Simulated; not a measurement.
# KClO3, r2SCAN: a self-consistent calculation at fixed positions

Program: an electronic-structure code (development build), plane waves with its own PAW datasets. The cell is a known structure type with other elements put in, at an estimated volume, with no exact symmetry. It was generated, and needn't be a real material.

## Input

Lengths are in Å, energies in eV and positions fractional. Keys for the starting density, mixing and convergence are left out.

```yaml
crystal:
  lattice:
    - [4.4184326, 0.04553705, 0.08261876]
    - [0.35364264, 4.26998336, 0.09302771]
    - [0.39342038, 0.36848428, 4.40559532]
  atoms:
    - { symbol: K, position: [0.011983, 0.000951, 0.986884] }
    - { symbol: Cl, position: [0.4924, 0.497584, 0.513105] }
    - { symbol: O, position: [0.589132, 0.578058, 0.129148] }
    - { symbol: O, position: [0.1179, 0.59276, 0.597028] }
    - { symbol: O, position: [0.59411, 0.114176, 0.540086] }
kpoints:
  mp_grid: { grid: [4, 4, 4], shift: [0.5, 0.0, 0.0] }
magnetization:
  spin_polarized: false
scf:
  occupations: { method: methfessel_paxton, width: 0.1985 }
  lower_state_search: "off"
hamiltonian:
  pseudopotentials: { kind: paw }
  xc: r2scan
basis:
  ecutwfc: 500
```

## Result

- Free energy: -4326.2852 eV per cell, -865.2570 eV per atom (its zero depends on the PAW datasets)
- Energy extrapolated to zero smearing: -4326.2852 eV per cell
- Valence electrons: 34
- k-points at the start of the run: 32
- Spin: not polarised

Electrons near each atom are the smooth valence density's integral over a sphere (radii in Å: K 1.40, Cl 1.28, O 0.95). The spheres may overlap, only waves up to 11 Å⁻¹ are summed, and the values aren't ionic charges.

| Atom | Electrons |
|---|---|
| K 1 | 7.84 |
| Cl 2 | 7.07 |
| O 3 | 5.57 |
| O 4 | 5.60 |
| O 5 | 5.62 |

Long-wave Fourier components of the smooth valence density, as the integral over the cell of the density times exp(-iG·r), in electrons:

| h k l | d, Å | Re | Im |
|---|---|---|---|
| 0 0 1 | 4.389 | -3.79 | 1.42 |
| 1 0 0 | 4.379 | -3.02 | 1.50 |
| 0 1 0 | 4.245 | -3.05 | 1.82 |
| 1 0 1 | 3.265 | 10.1 | 5.51 |
| 0 1 1 | 3.221 | 6.64 | 4.15 |
| 1 1 0 | 3.181 | 8.66 | 4.60 |
| 1 0 -1 | 2.957 | 3.36 | -2.35 |
| 1 -1 0 | 2.930 | 3.51 | -0.39 |
| 0 1 -1 | 2.906 | 4.13 | 0.56 |
| 1 1 1 | 2.779 | -0.66 | -11.9 |
| 1 -1 -1 | 2.442 | 11.5 | 4.71 |
| 1 -1 1 | 2.432 | 10.6 | -5.71 |
| 1 1 -1 | 2.411 | 9.99 | -7.44 |
| 0 0 2 | 2.195 | 8.90 | -7.96 |

This state isn't known to be the ground state.
